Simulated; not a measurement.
# GeCd2S4Ba, PBEsol: a self-consistent calculation at fixed positions

Program: an electronic-structure code (development build), plane waves with its own PAW datasets. The cell is a known structure type with other elements put in, at an estimated volume. It was generated, and needn't be a real material.

## Input

Lengths are in Å, energies in eV and positions fractional. Keys for the starting density, mixing and convergence are left out.

```yaml
crystal:
  lattice:
    - [-3.467073, 3.467073, 4.070815]
    - [3.467073, -3.467073, 4.070815]
    - [3.467073, 3.467073, -4.070815]
  atoms:
    - { symbol: Ge, position: [0.5, 0.5, 0.0] }
    - { symbol: Cd, position: [0.75, 0.25, 0.5] }
    - { symbol: Cd, position: [0.25, 0.75, 0.5] }
    - { symbol: S, position: [0.5323, 0.5323, 0.3766] }
    - { symbol: S, position: [0.4677, 0.8443, 0.0] }
    - { symbol: S, position: [0.1557, 0.1557, 0.6234] }
    - { symbol: S, position: [0.8443, 0.4677, 0.0] }
    - { symbol: Ba, position: [0.0, 0.0, 0.0] }
kpoints:
  mp_grid: { grid: [4, 4, 4], shift: [0.0, 0.0, 0.0] }
magnetization:
  spin_polarized: false
scf:
  occupations: { method: methfessel_paxton, width: 0.0634 }
  lower_state_search: "off"
hamiltonian:
  pseudopotentials: { kind: paw }
  xc: pbesol
basis:
  ecutwfc: 420
```

## Result

- Free energy: -30029.2091 eV per cell, -3753.6511 eV per atom (its zero depends on the PAW datasets)
- Energy extrapolated to zero smearing: -30029.2088 eV per cell
- Valence electrons: 88
- k-points at the start of the run: 13
- Spin: not polarised

Electrons near each atom are the smooth valence density's integral over a sphere (radii in Å: Ge 1.40, Cd 1.40, S 1.32, Ba 1.40). The spheres may overlap, only waves up to 11 Å⁻¹ are summed, and the values aren't ionic charges.

| Atom | Electrons |
|---|---|
| Ge 1 | 13.34 |
| Cd 2 | 18.71 |
| Cd 3 | 18.71 |
| S 4 | 5.35 |
| S 5 | 5.35 |
| S 6 | 5.35 |
| S 7 | 5.35 |
| Ba 8 | 7.33 |

Long-wave Fourier components of the smooth valence density, as its integral over the cell times exp(-iG·r), in electrons:

| h k l | d, Å | Re | Im |
|---|---|---|---|
| 1 0 -1 | 5.279 | -9.28 | 0.00 |
| 0 1 0 | 5.279 | -9.28 | 0.00 |
| 0 1 -1 | 5.279 | -9.28 | 0.00 |
| 1 0 0 | 5.279 | -9.28 | 0.00 |
| 1 -1 0 | 4.903 | -13.3 | 0.00 |
| 0 0 1 | 4.903 | -13.3 | 0.00 |
| 1 1 -1 | 4.071 | -21.2 | 0.00 |
| 1 -1 1 | 3.467 | 34.7 | 0.00 |
| 1 -1 -1 | 3.467 | 34.7 | 0.00 |
| 0 2 -1 | 3.132 | 40.4 | 8.94 |
| 1 1 0 | 3.132 | 40.4 | -8.94 |
| 1 1 -2 | 3.132 | 40.4 | -8.94 |
| 2 0 -1 | 3.132 | 40.4 | 8.94 |
| 0 1 1 | 2.898 | -4.70 | 5.38 |

This state isn't known to be the ground state.
